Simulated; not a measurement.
# Pd4MnS7, PBE with spin-orbit coupling: a self-consistent calculation at fixed positions

Program: an electronic-structure code (development build), plane waves with its own PAW datasets. The cell is a known structure type with other elements put in, at an estimated volume. It was generated, and needn't be a real material.

## Input

Lengths are in Å, energies in eV and positions fractional. Keys for the starting density, mixing and convergence are left out.

```yaml
crystal:
  lattice:
    - [0.0, 3.593731, 0.0]
    - [5.845924, -1.796866, 0.0]
    - [2.727606, 0.0, -10.356518]
  atoms:
    - { symbol: Pd, position: [0.12159, 0.24318, 0.07234] }
    - { symbol: Pd, position: [0.87841, 0.75682, 0.92766] }
    - { symbol: Pd, position: [0.3212, 0.6424, 0.33743] }
    - { symbol: Pd, position: [0.6788, 0.3576, 0.66257] }
    - { symbol: Mn, position: [0.0, 0.0, 0.5] }
    - { symbol: S, position: [0.969, 0.938, 0.3005] }
    - { symbol: S, position: [0.031, 0.062, 0.6995] }
    - { symbol: S, position: [0.2574, 0.5148, 0.8559] }
    - { symbol: S, position: [0.7426, 0.4852, 0.1441] }
    - { symbol: S, position: [0.351, 0.702, 0.5473] }
    - { symbol: S, position: [0.649, 0.298, 0.4527] }
    - { symbol: S, position: [0.5, 0.0, 0.0] }
kpoints:
  mp_grid: { grid: [5, 3, 2], shift: [0.5, 0.5, 0.5] }
magnetization:
  noncollinear: true
  spin_orbit: true
scf:
  occupations: { method: gaussian, width: 0.012 }
hamiltonian:
  pseudopotentials: { kind: paw_fr }
  xc: pbe
basis:
  ecutwfc: 420
```

## Result

- Free energy: -38113.5742 eV per cell, -3176.1312 eV per atom (its zero depends on the PAW datasets)
- Energy extrapolated to zero smearing: -38113.5729 eV per cell
- Valence electrons: 129
- k-points at the start of the run: 15
- Spin: spinor wavefunctions, with every site's spin moment under 0.01 μB

Electrons near each atom are the smooth valence density's integral over a sphere (radii in Å: Pd 1.40, Mn 1.40, S 1.32). The spheres may overlap, only waves up to 11 Å⁻¹ are summed, and the values aren't ionic charges.

| Atom | Electrons |
|---|---|
| Pd 1 | 17.20 |
| Pd 2 | 17.20 |
| Pd 3 | 17.18 |
| Pd 4 | 17.18 |
| Mn 5 | 14.72 |
| S 6 | 5.30 |
| S 7 | 5.30 |
| S 8 | 5.14 |
| S 9 | 5.14 |
| S 10 | 5.29 |
| S 11 | 5.29 |
| S 12 | 5.21 |

Long-wave Fourier components of the smooth valence density, as its integral over the cell times exp(-iG·r), in electrons:

| h k l | d, Å | Re | Im |
|---|---|---|---|
| 0 0 1 | 10.357 | -3.10 | 0.00 |
| 0 1 0 | 5.653 | -3.68 | 0.00 |
| 0 1 1 | 5.598 | 4.26 | 0.00 |
| 0 0 2 | 5.178 | 20.5 | 0.00 |
| 0 1 -1 | 4.503 | -9.55 | 0.00 |
| 0 1 2 | 4.420 | -21.8 | 0.00 |
| 0 0 3 | 3.452 | 18.0 | 0.00 |
| 1 -1 0 | 3.425 | 17.4 | 0.00 |
| 1 0 0 | 3.425 | 17.4 | 0.00 |
| 0 1 -2 | 3.410 | 53.6 | 0.00 |
| 0 1 3 | 3.350 | -41.1 | 0.00 |
| 1 0 1 | 3.329 | -10.4 | 0.00 |
| 1 -1 -1 | 3.329 | -10.4 | 0.00 |
| 1 -1 1 | 3.179 | 28.0 | 0.00 |

A later search on this cell and these settings reached a state 69 meV per atom lower, so the state above isn't the ground state.
